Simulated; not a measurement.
# Ni4Si2O8, PBE +U: a self-consistent calculation at fixed positions

Program: an electronic-structure code (development build), plane waves with its own PAW datasets. The cell matches entry 9005820 of the Crystallography Open Database, at 0.975 times its volume per atom.

## Input

Lengths are in Å, energies in eV and positions fractional. Keys for the starting density, mixing and convergence are left out.

```yaml
crystal:
  lattice:
    - [0.0, 4.0095173, 4.0095173]
    - [4.0095173, 0.0, 4.0095173]
    - [4.0095173, 4.0095173, 0.0]
  atoms:
    - { symbol: Ni, position: [0.625, 0.625, 0.625] }
    - { symbol: Ni, position: [0.125, 0.625, 0.625] }
    - { symbol: Ni, position: [0.625, 0.625, 0.125] }
    - { symbol: Ni, position: [0.625, 0.125, 0.625] }
    - { symbol: Si, position: [0.0, 0.0, 0.0] }
    - { symbol: Si, position: [0.25, 0.25, 0.25] }
    - { symbol: O, position: [0.3685, 0.3685, 0.3685] }
    - { symbol: O, position: [0.3555, 0.8815, 0.8815] }
    - { symbol: O, position: [0.3685, 0.3685, 0.8945] }
    - { symbol: O, position: [0.8815, 0.3555, 0.8815] }
    - { symbol: O, position: [0.8945, 0.3685, 0.3685] }
    - { symbol: O, position: [0.8815, 0.8815, 0.8815] }
    - { symbol: O, position: [0.3685, 0.8945, 0.3685] }
    - { symbol: O, position: [0.8815, 0.8815, 0.3555] }
kpoints:
  mp_grid: { grid: [4, 4, 4], shift: [0.0, 0.0, 0.0] }
magnetization:
  spin_polarized: true
scf:
  occupations: { method: fermi_dirac }
hamiltonian:
  pseudopotentials: { kind: paw }
  xc: pbe
  hubbard: { projectors: atomic, sites: [{ species: Ni, l: d, u_eff: 6.02 }] }
basis:
  ecutwfc: 420
```

## Result

- Free energy: -29166.1644 eV per cell, -2083.2975 eV per atom (its zero depends on the PAW datasets)
- Energy extrapolated to zero smearing: -29166.1644 eV per cell
- Valence electrons: 128
- k-points at the start of the run: 8
- Spin: collinear
- Total spin moment of the cell: about 8.0 μB

Electrons near each atom are the smooth valence density's integral over a sphere (radii in Å: Ni 1.38, Si 1.40, O 0.95). The spheres may overlap, only waves up to 11 Å⁻¹ are summed, and the values aren't ionic charges. The spin moments are the program's own, from other spheres that don't overlap.

| Atom | Electrons | Spin moment, μB |
|---|---|---|
| Ni 1 | 17.70 | 1.69 |
| Ni 2 | 17.70 | 1.69 |
| Ni 3 | 17.70 | 1.69 |
| Ni 4 | 17.70 | 1.69 |
| Si 5 | 6.89 | 0.01 |
| Si 6 | 6.89 | 0.01 |
| O 7 | 5.88 | 0.10 |
| O 8 | 5.88 | 0.10 |
| O 9 | 5.88 | 0.10 |
| O 10 | 5.88 | 0.10 |
| O 11 | 5.88 | 0.10 |
| O 12 | 5.88 | 0.10 |
| O 13 | 5.88 | 0.10 |
| O 14 | 5.88 | 0.10 |

Long-wave Fourier components of the smooth valence density, as its integral over the cell times exp(-iG·r), in electrons:

| h k l | d, Å | Re | Im |
|---|---|---|---|
| 0 0 1 | 4.630 | -18.1 | 18.1 |
| 0 1 0 | 4.630 | -18.1 | 18.1 |
| 1 0 0 | 4.630 | -18.1 | 18.1 |
| 1 1 1 | 4.630 | -18.1 | -18.1 |
| 0 1 -1 | 2.835 | 1.69 | 0.00 |
| 1 0 -1 | 2.835 | 1.69 | 0.00 |
| 1 1 2 | 2.835 | 1.69 | 0.00 |
| 1 -1 0 | 2.835 | 1.69 | 0.00 |
| 1 2 1 | 2.835 | 1.69 | 0.00 |
| 2 1 1 | 2.835 | 1.69 | 0.00 |
| 0 1 2 | 2.418 | 17.8 | 17.8 |
| 0 2 1 | 2.418 | 17.8 | 17.8 |
| 1 0 2 | 2.418 | 17.8 | 17.8 |
| 1 1 -1 | 2.418 | 17.8 | -17.8 |

This state isn't known to be the ground state.
